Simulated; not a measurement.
# Sn8Au2, a composed functional: a self-consistent calculation at fixed positions

Program: an electronic-structure code (development build), plane waves with its own PAW datasets. The cell is a crystal's, with a point defect. It was generated, and needn't be a real material.

## Input

Lengths are in Å, energies in eV and positions fractional. Keys for the starting density, mixing and convergence are left out.

```yaml
crystal:
  lattice:
    - [-6.679561, -0.005731, -0.0547]
    - [-0.005734, -6.417185, 0.007725]
    - [0.052031, 3.201653, 5.777339]
  atoms:
    - { symbol: Sn, position: [0.854012, 0.795576, 0.225661] }
    - { symbol: Sn, position: [0.143625, 0.452764, 0.196065] }
    - { symbol: Sn, position: [0.645817, 0.305785, 0.312915] }
    - { symbol: Sn, position: [0.356593, 0.018643, 0.258033] }
    - { symbol: Au, position: [0.018368, 0.948828, 0.005956] }
    - { symbol: Sn, position: [0.531712, 0.47206, 0.986788] }
    - { symbol: Sn, position: [0.681155, 0.643172, 0.694918] }
    - { symbol: Sn, position: [0.329235, 0.032805, 0.711159] }
    - { symbol: Au, position: [0.850117, 0.141134, 0.73983] }
    - { symbol: Sn, position: [0.128216, 0.547933, 0.7645] }
kpoints:
  mp_grid: { grid: [3, 3, 3], shift: [0.0, 0.0, 0.5] }
magnetization:
  spin_polarized: false
scf:
  occupations: { method: fermi_dirac }
  lower_state_search: "off"
hamiltonian:
  pseudopotentials: { kind: paw }
  xc: { exchange: { slater: 0.17, rpbe: 0.83 }, correlation: lda }
basis:
  ecutwfc: 420
```

## Result

- Free energy: -74805.6802 eV per cell, -7480.5680 eV per atom (its zero depends on the PAW datasets)
- Energy extrapolated to zero smearing: -74805.6064 eV per cell
- Valence electrons: 150
- k-points at the start of the run: 14
- Spin: not polarised

Electrons near each atom are the smooth valence density's integral over a sphere (radii in Å: Sn 1.40, Au 1.40). The spheres may overlap, only waves up to 11 Å⁻¹ are summed, and the values aren't ionic charges.

| Atom | Electrons |
|---|---|
| Sn 1 | 12.46 |
| Sn 2 | 12.24 |
| Sn 3 | 12.53 |
| Sn 4 | 12.38 |
| Au 5 | 18.26 |
| Sn 6 | 12.42 |
| Sn 7 | 12.44 |
| Sn 8 | 12.20 |
| Au 9 | 17.80 |
| Sn 10 | 12.37 |

Long-wave Fourier components of the smooth valence density, as its integral over the cell times exp(-iG·r), in electrons:

| h k l | d, Å | Re | Im |
|---|---|---|---|
| 1 0 0 | 6.679 | 12.5 | 6.08 |
| 0 0 1 | 5.781 | 21.9 | 5.74 |
| 0 1 0 | 5.617 | 7.15 | -3.94 |
| 0 1 -1 | 5.605 | 0.13 | 5.25 |
| 1 0 -1 | 4.407 | 18.2 | -12.0 |
| 1 0 1 | 4.335 | 8.34 | -0.79 |
| 1 1 -1 | 4.314 | 3.60 | -0.81 |
| 1 -1 0 | 4.313 | 12.3 | -14.8 |
| 1 1 0 | 4.285 | 11.6 | 5.77 |
| 1 -1 1 | 4.273 | 3.56 | -2.16 |
| 2 0 0 | 3.339 | -2.98 | -2.36 |
| 0 1 1 | 3.307 | 0.16 | 6.38 |
| 0 1 -2 | 3.300 | -11.4 | 8.90 |
| 0 2 -1 | 3.209 | -19.6 | 5.90 |

This state isn't known to be the ground state.
